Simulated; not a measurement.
# HgLu, r2SCAN: a self-consistent calculation at fixed positions

Program: an electronic-structure code (development build), plane waves with its own PAW datasets. The cell matches entry 1523433 of the Crystallography Open Database, at 1.031 times its volume per atom.

## Input

Lengths are in Å, energies in eV and positions fractional. Keys for the starting density, mixing and convergence are left out.

```yaml
crystal:
  lattice:
    - [3.643469, 0.0, 0.0]
    - [0.0, 3.643469, 0.0]
    - [0.0, 0.0, 3.643469]
  atoms:
    - { symbol: Hg, position: [0.0, 0.0, 0.0] }
    - { symbol: Lu, position: [0.5, 0.5, 0.5] }
kpoints:
  mp_grid: { grid: [5, 5, 5], shift: [0.5, 0.5, 0.5] }
magnetization:
  spin_polarized: false
scf:
  occupations: { method: fermi_dirac }
  lower_state_search: "off"
hamiltonian:
  pseudopotentials: { kind: paw }
  xc: r2scan
basis:
  ecutwfc: 500
```

## Result

- Free energy: -28572.6221 eV per cell, -14286.3111 eV per atom (its zero depends on the PAW datasets)
- Energy extrapolated to zero smearing: -28572.6056 eV per cell
- Valence electrons: 45
- k-points at the start of the run: 10
- Spin: not polarised

Electrons near each atom are the smooth valence density's integral over a sphere (radii in Å: Hg 1.40, Lu 1.40). The spheres may overlap, only waves up to 11 Å⁻¹ are summed, and the values aren't ionic charges.

| Atom | Electrons |
|---|---|
| Hg 1 | 18.77 |
| Lu 2 | 22.73 |

Long-wave Fourier components of the smooth valence density, as its integral over the cell times exp(-iG·r), in electrons:

| h k l | d, Å | Re | Im |
|---|---|---|---|
| 0 0 1 | 3.643 | -4.48 | 0.00 |
| 0 1 0 | 3.643 | -4.48 | 0.00 |
| 1 0 0 | 3.643 | -4.48 | 0.00 |
| 0 1 1 | 2.576 | 26.3 | 0.00 |
| 0 1 -1 | 2.576 | 26.3 | 0.00 |
| 1 0 1 | 2.576 | 26.3 | 0.00 |
| 1 0 -1 | 2.576 | 26.3 | 0.00 |
| 1 1 0 | 2.576 | 26.3 | 0.00 |
| 1 -1 0 | 2.576 | 26.3 | 0.00 |
| 1 1 1 | 2.104 | -5.03 | 0.00 |
| 1 1 -1 | 2.104 | -5.03 | 0.00 |
| 1 -1 1 | 2.104 | -5.03 | 0.00 |
| 1 -1 -1 | 2.104 | -5.03 | 0.00 |
| 0 0 2 | 1.822 | 17.9 | 0.00 |

This state isn't known to be the ground state.
